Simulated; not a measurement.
# NiCl2, r2SCANh: a self-consistent calculation at fixed positions

Program: an electronic-structure code (development build), plane waves with its own PAW datasets. The cell is strained, with displaced atoms. It was generated, and needn't be a real material.

## Input

Lengths are in Å, energies in eV and positions fractional. Keys for the starting density, mixing and convergence are left out.

```yaml
crystal:
  lattice:
    - [-0.003802, -1.863488, 3.047352]
    - [1.000819, -1.521929, -3.029868]
    - [5.105975, 1.564026, 3.019169]
  atoms:
    - { symbol: Ni, position: [0.949286, 0.012346, 0.005293], spin: 2.0 }
    - { symbol: Cl, position: [0.67129, 0.203905, 0.752661] }
    - { symbol: Cl, position: [0.219843, 0.720723, 0.252598] }
kpoints:
  mp_grid: { grid: [4, 4, 2], shift: [0, 0, 0] }
magnetization:
  spin_polarized: true
scf:
  occupations: { method: fermi_dirac }
hamiltonian:
  pseudopotentials: { kind: paw }
  xc: r2scanh
basis:
  ecutwfc: 500
```

## Result

The hybrid ran on the mesh above. Its free energy and density were then corrected to a 6×6×3 mesh, by adding the change that an r2SCAN run showed between the two meshes.

- Free energy: -8014.4756 eV per cell, -2671.4919 eV per atom (its zero depends on the PAW datasets)
- Valence electrons: 32
- k-points at the start of the run: 20
- Spin: collinear
- Total spin moment of the cell: about 2.0 μB

Electrons near each atom are the smooth valence density's integral over a sphere (radii in Å: Ni 1.38, Cl 1.28). The spheres may overlap, only waves up to 11 Å⁻¹ are summed, and the values aren't ionic charges. The spin moments are the program's own, from other spheres that don't overlap.

| Atom | Electrons | Spin moment, μB |
|---|---|---|
| Ni 1 | 17.01 | 1.69 |
| Cl 2 | 6.23 | 0.14 |
| Cl 3 | 6.24 | 0.13 |

Long-wave Fourier components of the smooth valence density, as its integral over the cell times exp(-iG·r), in electrons:

| h k l | d, Å | Re | Im |
|---|---|---|---|
| 0 0 1 | 5.779 | 16.3 | -0.54 |
| 1 0 0 | 3.037 | 11.8 | 3.85 |
| 1 -1 1 | 3.037 | 13.3 | 4.85 |
| 0 1 0 | 2.996 | 13.7 | -0.96 |
| 1 -1 0 | 2.906 | 5.58 | 4.44 |
| 1 0 1 | 2.892 | 6.43 | 1.61 |
| 0 0 2 | 2.890 | 6.57 | -0.66 |
| 0 1 -1 | 2.884 | 6.78 | -2.27 |
| 1 0 -1 | 2.522 | 16.3 | 6.02 |
| 1 -1 2 | 2.513 | 16.7 | 4.35 |
| 0 1 1 | 2.481 | 17.0 | -0.28 |
| 1 -1 -1 | 2.304 | 10.0 | 4.80 |
| 0 1 -2 | 2.301 | 11.3 | -0.24 |
| 1 0 2 | 2.291 | 11.7 | 3.05 |

This state isn't known to be the ground state.
